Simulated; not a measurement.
# Hf2O8Gd2, r2SCAN: a self-consistent calculation at fixed positions

Program: an electronic-structure code (development build), plane waves with its own PAW datasets. The cell is a known structure type with other elements put in, at an estimated volume. It was generated, and needn't be a real material.

## Input

Lengths are in Å, energies in eV and positions fractional. Keys for the starting density, mixing and convergence are left out.

```yaml
crystal:
  lattice:
    - [5.370841, 0.0, 0.0]
    - [0.0, 5.521256, 0.0]
    - [-0.603728, 0.0, 5.147032]
  atoms:
    - { symbol: Hf, position: [0.25, 0.3086, 0.0] }
    - { symbol: Hf, position: [0.75, 0.6914, 0.0] }
    - { symbol: O, position: [0.4943, 0.4363, 0.2708] }
    - { symbol: O, position: [0.0057, 0.4363, 0.7292] }
    - { symbol: O, position: [0.5057, 0.5637, 0.7292] }
    - { symbol: O, position: [0.9943, 0.5637, 0.2708] }
    - { symbol: O, position: [0.1031, 0.0862, 0.2539] }
    - { symbol: O, position: [0.3969, 0.0862, 0.7461] }
    - { symbol: O, position: [0.8969, 0.9138, 0.7461] }
    - { symbol: O, position: [0.6031, 0.9138, 0.2539] }
    - { symbol: Gd, position: [0.25, 0.7651, 0.5] }
    - { symbol: Gd, position: [0.75, 0.2349, 0.5] }
kpoints:
  mp_grid: { grid: [4, 3, 4], shift: [0.5, 0.0, 0.5] }
magnetization:
  spin_polarized: false
scf:
  occupations: { method: methfessel_paxton, width: 0.0435 }
hamiltonian:
  pseudopotentials: { kind: paw }
  xc: r2scan
basis:
  ecutwfc: 500
```

## Result

- Free energy: -54706.5095 eV per cell, -4558.8758 eV per atom (its zero depends on the PAW datasets)
- Energy extrapolated to zero smearing: -54706.5096 eV per cell
- Valence electrons: 136
- k-points at the start of the run: 16
- Spin: not polarised

Electrons near each atom are the smooth valence density's integral over a sphere (radii in Å: Hf 1.40, O 0.95, Gd 1.40). The spheres may overlap, only waves up to 11 Å⁻¹ are summed, and the values aren't ionic charges.

| Atom | Electrons |
|---|---|
| Hf 1 | 24.56 |
| Hf 2 | 24.56 |
| O 3 | 5.85 |
| O 4 | 5.85 |
| O 5 | 5.85 |
| O 6 | 5.85 |
| O 7 | 5.69 |
| O 8 | 5.69 |
| O 9 | 5.69 |
| O 10 | 5.69 |
| Gd 11 | 16.04 |
| Gd 12 | 16.04 |

Long-wave Fourier components of the smooth valence density, as its integral over the cell times exp(-iG·r), in electrons:

| h k l | d, Å | Re | Im |
|---|---|---|---|
| 0 1 0 | 5.521 | -14.6 | 0.00 |
| 0 0 1 | 5.147 | 11.8 | 0.00 |
| 1 1 0 | 3.836 | -19.0 | 0.00 |
| 1 -1 0 | 3.836 | 19.0 | 0.00 |
| 0 1 1 | 3.765 | -14.3 | 0.00 |
| 0 1 -1 | 3.765 | -14.3 | 0.00 |
| 1 1 -1 | 3.207 | -55.0 | 0.00 |
| 1 -1 -1 | 3.207 | 55.0 | 0.00 |
| 1 1 1 | 2.959 | -52.8 | 0.00 |
| 1 -1 1 | 2.959 | 52.8 | 0.00 |
| 0 2 0 | 2.761 | -23.3 | 0.00 |
| 2 0 0 | 2.667 | -29.4 | 0.00 |
| 0 0 2 | 2.574 | 17.1 | 0.00 |
| 2 0 -1 | 2.490 | -1.04 | 0.00 |

This state isn't known to be the ground state.
